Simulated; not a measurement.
# Nb5Te4, PBE: a self-consistent calculation at fixed positions

Program: an electronic-structure code (development build), plane waves with its own PAW datasets. The cell matches entry 1522884 of the Crystallography Open Database, at 0.972 times its volume per atom.

## Input

Lengths are in Å, energies in eV and positions fractional. Keys for the starting density, mixing and convergence are left out.

```yaml
crystal:
  lattice:
    - [-5.06668712, 5.06668712, 1.84195446]
    - [5.06668712, -5.06668712, 1.84195446]
    - [5.06668712, 5.06668712, -1.84195446]
  atoms:
    - { symbol: Nb, position: [0.0, 0.0, 0.0] }
    - { symbol: Nb, position: [0.38, 0.31, 0.69] }
    - { symbol: Nb, position: [0.31, 0.62, 0.93] }
    - { symbol: Nb, position: [0.62, 0.69, 0.31] }
    - { symbol: Nb, position: [0.69, 0.38, 0.07] }
    - { symbol: Te, position: [0.28, 0.06, 0.34] }
    - { symbol: Te, position: [0.06, 0.72, 0.78] }
    - { symbol: Te, position: [0.72, 0.94, 0.66] }
    - { symbol: Te, position: [0.94, 0.28, 0.22] }
kpoints:
  mp_grid: { grid: [5, 5, 3], shift: [0.5, 0.5, 0.0] }
magnetization:
  spin_polarized: true
scf:
  occupations: { method: fermi_dirac, width: 0.031 }
hamiltonian:
  pseudopotentials: { kind: paw }
  xc: pbe
basis:
  ecutwfc: 420
```

## Result

- Free energy: -50684.1454 eV per cell, -5631.5717 eV per atom (its zero depends on the PAW datasets)
- Energy extrapolated to zero smearing: -50684.1327 eV per cell
- Valence electrons: 129
- k-points at the start of the run: 38
- Spin: collinear, with every site's spin moment under 0.01 μB

Electrons near each atom are the smooth valence density's integral over a sphere (radii in Å: Nb 1.40, Te 1.40). The spheres may overlap, only waves up to 11 Å⁻¹ are summed, and the values aren't ionic charges.

| Atom | Electrons |
|---|---|
| Nb 1 | 11.54 |
| Nb 2 | 11.52 |
| Nb 3 | 11.52 |
| Nb 4 | 11.52 |
| Nb 5 | 11.52 |
| Te 6 | 14.41 |
| Te 7 | 14.41 |
| Te 8 | 14.41 |
| Te 9 | 14.41 |

Long-wave Fourier components of the smooth valence density, as its integral over the cell times exp(-iG·r), in electrons:

| h k l | d, Å | Re | Im |
|---|---|---|---|
| 0 0 1 | 7.165 | 13.8 | 0.00 |
| 1 -1 0 | 7.165 | 13.8 | 0.00 |
| 1 -1 1 | 5.067 | -8.49 | 0.00 |
| 1 -1 -1 | 5.067 | -8.49 | 0.00 |
| 0 0 2 | 3.583 | -22.5 | 0.00 |
| 2 -2 0 | 3.583 | -22.5 | 0.00 |
| 0 1 0 | 3.462 | 6.09 | 0.00 |
| 0 1 -1 | 3.462 | 6.09 | 0.00 |
| 1 0 0 | 3.462 | 6.09 | 0.00 |
| 1 0 -1 | 3.462 | 6.10 | 0.00 |
| 1 -1 2 | 3.204 | 11.7 | 0.00 |
| 1 -1 -2 | 3.204 | -6.44 | 0.00 |
| 2 -2 1 | 3.204 | -6.44 | 0.00 |
| 2 -2 -1 | 3.204 | 11.7 | 0.00 |

This state isn't known to be the ground state.
